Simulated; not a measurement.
# Si8Ag3Cd, r2SCAN: a self-consistent calculation at fixed positions

Program: an electronic-structure code (development build), plane waves with its own PAW datasets. The cell is a crystal's, with a point defect. It was generated, and needn't be a real material.

## Input

Lengths are in Å, energies in eV and positions fractional. Keys for the starting density, mixing and convergence are left out.

```yaml
crystal:
  lattice:
    - [3.586313, -0.065198, -3.754835]
    - [-3.725977, 6.101274, -0.024757]
    - [3.568101, -0.106586, 3.737972]
  atoms:
    - { symbol: Si, position: [0.409928, 0.296442, 0.873813] }
    - { symbol: Si, position: [0.462899, 0.837491, 0.876222] }
    - { symbol: Si, position: [0.903026, 0.32007, 0.382007] }
    - { symbol: Si, position: [0.921785, 0.804998, 0.40122] }
    - { symbol: Si, position: [0.089498, 0.177154, 0.607138] }
    - { symbol: Si, position: [0.105897, 0.656836, 0.63703] }
    - { symbol: Si, position: [0.591386, 0.187938, 0.118745] }
    - { symbol: Si, position: [0.589491, 0.681709, 0.085727] }
    - { symbol: Ag, position: [0.018814, 0.044831, 0.047842] }
    - { symbol: Ag, position: [0.991582, 0.505553, 0.009183] }
    - { symbol: Ag, position: [0.491874, 0.024537, 0.528243] }
    - { symbol: Cd, position: [0.41245, 0.480882, 0.486917] }
kpoints:
  mp_grid: { grid: [4, 3, 4], shift: [0.0, 0.0, 0.0] }
magnetization:
  spin_polarized: false
scf:
  occupations: { method: fermi_dirac, width: 0.0171 }
  lower_state_search: "off"
hamiltonian:
  pseudopotentials: { kind: paw }
  xc: r2scan
basis:
  ecutwfc: 500
```

## Result

- Free energy: -36170.5311 eV per cell, -3014.2109 eV per atom (its zero depends on the PAW datasets)
- Energy extrapolated to zero smearing: -36170.5293 eV per cell
- Valence electrons: 109
- k-points at the start of the run: 26
- Spin: not polarised

Electrons near each atom are the smooth valence density's integral over a sphere (radii in Å: Si 1.40, Ag 1.40, Cd 1.40). The spheres may overlap, only waves up to 11 Å⁻¹ are summed, and the values aren't ionic charges.

| Atom | Electrons |
|---|---|
| Si 1 | 4.73 |
| Si 2 | 4.64 |
| Si 3 | 4.91 |
| Si 4 | 4.14 |
| Si 5 | 4.55 |
| Si 6 | 4.59 |
| Si 7 | 4.75 |
| Si 8 | 4.23 |
| Ag 9 | 18.43 |
| Ag 10 | 18.38 |
| Ag 11 | 18.45 |
| Cd 12 | 19.32 |

Long-wave Fourier components of the smooth valence density, as its integral over the cell times exp(-iG·r), in electrons:

| h k l | d, Å | Re | Im |
|---|---|---|---|
| 0 1 0 | 6.010 | -1.63 | -9.30 |
| 0 1 -1 | 4.816 | 1.77 | 0.30 |
| 1 -1 0 | 4.810 | -0.94 | 5.12 |
| 1 0 0 | 4.714 | 1.06 | -10.1 |
| 0 0 1 | 4.668 | -1.21 | -3.31 |
| 1 0 -1 | 3.746 | 41.9 | 15.4 |
| 1 -1 1 | 3.574 | 0.69 | -8.86 |
| 0 2 -1 | 3.232 | -1.57 | -4.25 |
| 1 -2 0 | 3.214 | 0.36 | -1.65 |
| 1 1 -1 | 3.195 | 1.11 | -8.44 |
| 1 -1 -1 | 3.163 | -1.66 | 3.96 |
| 1 -2 1 | 3.140 | 46.1 | 11.1 |
| 1 1 0 | 3.129 | -3.79 | 4.62 |
| 0 1 1 | 3.100 | -0.92 | 1.29 |

This state isn't known to be the ground state.
